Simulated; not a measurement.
# ThPd2Si2, a composed functional: a self-consistent calculation at fixed positions

Program: an electronic-structure code (development build), plane waves with its own PAW datasets. The cell is a known structure type with other elements put in, at an estimated volume. It was generated, and needn't be a real material.

## Input

Lengths are in Å, energies in eV and positions fractional. Keys for the starting density, mixing and convergence are left out.

```yaml
crystal:
  lattice:
    - [0.0, 4.212902, 0.0]
    - [4.212902, 0.0, 0.0]
    - [2.106451, 2.106451, -4.955432]
  atoms:
    - { symbol: Th, position: [0.0, 0.0, 0.0] }
    - { symbol: Pd, position: [0.75, 0.25, 0.5] }
    - { symbol: Pd, position: [0.25, 0.75, 0.5] }
    - { symbol: Si, position: [0.375, 0.375, 0.25] }
    - { symbol: Si, position: [0.625, 0.625, 0.75] }
kpoints:
  mp_grid: { grid: [5, 5, 4], shift: [0.5, 0.5, 0.0] }
magnetization:
  spin_polarized: false
scf:
  occupations: { method: fermi_dirac }
  lower_state_search: "off"
hamiltonian:
  pseudopotentials: { kind: paw }
  xc: { exchange: { slater: 0.41, rpbe: 0.59 }, correlation: pbesol }
basis:
  ecutwfc: 420
```

## Result

- Free energy: -28146.0322 eV per cell, -5629.2064 eV per atom (its zero depends on the PAW datasets)
- Energy extrapolated to zero smearing: -28146.0027 eV per cell
- Valence electrons: 56
- k-points at the start of the run: 33
- Spin: not polarised

Electrons near each atom are the smooth valence density's integral over a sphere (radii in Å: Th 1.40, Pd 1.40, Si 1.40). The spheres may overlap, only waves up to 11 Å⁻¹ are summed, and the values aren't ionic charges.

| Atom | Electrons |
|---|---|
| Th 1 | 8.50 |
| Pd 2 | 17.62 |
| Pd 3 | 17.62 |
| Si 4 | 3.70 |
| Si 5 | 3.70 |

Long-wave Fourier components of the smooth valence density, as its integral over the cell times exp(-iG·r), in electrons:

| h k l | d, Å | Re | Im |
|---|---|---|---|
| 0 0 1 | 4.955 | -22.7 | 0.00 |
| 0 1 0 | 3.877 | 3.15 | 0.00 |
| 0 1 1 | 3.877 | 3.15 | 0.00 |
| 1 0 0 | 3.877 | 3.15 | 0.00 |
| 1 0 1 | 3.877 | 3.15 | 0.00 |
| 1 1 1 | 2.979 | -17.4 | 0.00 |
| 1 -1 0 | 2.979 | -17.4 | 0.00 |
| 0 1 2 | 2.600 | 3.55 | 0.00 |
| 0 1 -1 | 2.600 | 3.56 | 0.00 |
| 1 0 2 | 2.600 | 3.55 | 0.00 |
| 1 0 -1 | 2.600 | 3.56 | 0.00 |
| 1 1 0 | 2.553 | 22.6 | 0.00 |
| 1 1 2 | 2.553 | 22.6 | 0.00 |
| 1 -1 1 | 2.553 | 22.6 | 0.00 |

This state isn't known to be the ground state.
